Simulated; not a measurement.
# TbO, PBE: a self-consistent calculation at fixed positions

Program: an electronic-structure code (development build), plane waves with its own PAW datasets. The cell is a known structure type with other elements put in, then strained and with its atoms displaced. It was generated, and needn't be a real material.

## Input

Lengths are in Å, energies in eV and positions fractional. Keys for the starting density, mixing and convergence are left out.

```yaml
crystal:
  lattice:
    - [0.016002, 2.467195, 2.509198]
    - [2.481894, 0.019152, 2.506048]
    - [2.496406, 2.478557, 0.00464]
  atoms:
    - { symbol: Tb, position: [0.971465, 0.943804, 0.052553] }
    - { symbol: O, position: [0.449992, 0.526414, 0.571488] }
kpoints:
  mp_grid: { grid: [6, 6, 6], shift: [0.0, 0.0, 0.5] }
magnetization:
  spin_polarized: false
scf:
  occupations: { method: fermi_dirac }
  lower_state_search: "off"
hamiltonian:
  pseudopotentials: { kind: paw }
  xc: pbe
basis:
  ecutwfc: 420
```

## Result

- Free energy: -10509.4178 eV per cell, -5254.7089 eV per atom (its zero depends on the PAW datasets)
- Energy extrapolated to zero smearing: -10509.0575 eV per cell
- Valence electrons: 25
- k-points at the start of the run: 108
- Spin: not polarised

Electrons near each atom are the smooth valence density's integral over a sphere (radii in Å: Tb 1.40, O 0.95). The spheres may overlap, only waves up to 11 Å⁻¹ are summed, and the values aren't ionic charges.

| Atom | Electrons |
|---|---|
| Tb 1 | 17.05 |
| O 2 | 5.65 |

Long-wave Fourier components of the smooth valence density, as its integral over the cell times exp(-iG·r), in electrons:

| h k l | d, Å | Re | Im |
|---|---|---|---|
| 1 1 1 | 2.883 | 6.94 | 3.58 |
| 0 0 1 | 2.876 | 6.77 | -1.77 |
| 1 0 0 | 2.858 | 6.94 | 0.66 |
| 0 1 0 | 2.853 | 6.28 | 4.61 |
| 1 1 0 | 2.505 | 12.6 | 5.67 |
| 0 1 1 | 2.481 | 13.1 | -2.04 |
| 1 0 1 | 2.463 | 13.6 | -2.01 |
| 1 2 1 | 1.763 | 7.63 | 2.23 |
| 1 0 -1 | 1.762 | 7.33 | 4.81 |
| 2 1 1 | 1.759 | 8.35 | 2.39 |
| 1 1 2 | 1.759 | 8.08 | -2.50 |
| 0 1 -1 | 1.754 | 7.25 | 4.67 |
| 1 -1 0 | 1.737 | 8.24 | 0.05 |
| 2 2 1 | 1.510 | 1.80 | 3.47 |

This state isn't known to be the ground state.
